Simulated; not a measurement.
# Sc2Cd6, r2SCAN: a self-consistent calculation at fixed positions

Program: an electronic-structure code (development build), plane waves with its own PAW datasets. The cell is a known structure type with other elements put in, at an estimated volume, with no exact symmetry. It was generated, and needn't be a real material.

## Input

Lengths are in Å, energies in eV and positions fractional. Keys for the starting density, mixing and convergence are left out.

```yaml
crystal:
  lattice:
    - [3.15823447, 5.38426714, 0.13343182]
    - [-3.19257375, 5.4040936, 0.05857837]
    - [0.05738794, 0.08499045, 4.64742403]
  atoms:
    - { symbol: Sc, position: [0.32545, 0.327663, 0.233033] }
    - { symbol: Sc, position: [0.66114, 0.676497, 0.724991] }
    - { symbol: Cd, position: [0.826748, 0.850185, 0.261549] }
    - { symbol: Cd, position: [0.182519, 0.651703, 0.750154] }
    - { symbol: Cd, position: [0.338529, 0.820663, 0.263032] }
    - { symbol: Cd, position: [0.165007, 0.16451, 0.719485] }
    - { symbol: Cd, position: [0.844934, 0.320808, 0.239151] }
    - { symbol: Cd, position: [0.654599, 0.16177, 0.749555] }
kpoints:
  mp_grid: { grid: [4, 4, 4], shift: [0.0, 0.0, 0.5] }
magnetization:
  spin_polarized: false
scf:
  occupations: { method: fermi_dirac }
  lower_state_search: "off"
hamiltonian:
  pseudopotentials: { kind: paw }
  xc: r2scan
basis:
  ecutwfc: 500
```

## Result

- Free energy: -53891.7299 eV per cell, -6736.4662 eV per atom (its zero depends on the PAW datasets)
- Energy extrapolated to zero smearing: -53891.6395 eV per cell
- Valence electrons: 142
- k-points at the start of the run: 32
- Spin: not polarised

Electrons near each atom are the smooth valence density's integral over a sphere (radii in Å: Sc 1.40, Cd 1.40). The spheres may overlap, only waves up to 11 Å⁻¹ are summed, and the values aren't ionic charges.

| Atom | Electrons |
|---|---|
| Sc 1 | 9.53 |
| Sc 2 | 9.50 |
| Cd 3 | 18.90 |
| Cd 4 | 18.90 |
| Cd 5 | 18.92 |
| Cd 6 | 18.91 |
| Cd 7 | 18.88 |
| Cd 8 | 18.92 |

Long-wave Fourier components of the smooth valence density, as its integral over the cell times exp(-iG·r), in electrons:

| h k l | d, Å | Re | Im |
|---|---|---|---|
| 0 1 0 | 5.488 | 10.1 | -1.39 |
| 1 0 0 | 5.455 | 6.03 | -1.82 |
| 1 1 0 | 5.391 | 8.17 | 1.31 |
| 0 0 1 | 4.644 | -5.08 | -0.23 |
| 1 0 1 | 3.607 | 14.0 | -1.07 |
| 1 1 1 | 3.583 | -12.0 | 1.25 |
| 0 1 -1 | 3.550 | -15.4 | -0.27 |
| 0 1 1 | 3.541 | 9.53 | -3.93 |
| 1 0 -1 | 3.470 | -14.7 | 4.35 |
| 1 1 -1 | 3.457 | 15.5 | 5.18 |
| 1 -1 0 | 3.175 | -14.6 | 8.49 |
| 1 2 0 | 3.137 | -14.8 | 3.29 |
| 2 1 0 | 3.119 | -14.7 | -4.33 |
| 0 2 0 | 2.744 | -42.2 | -2.53 |

This state isn't known to be the ground state.
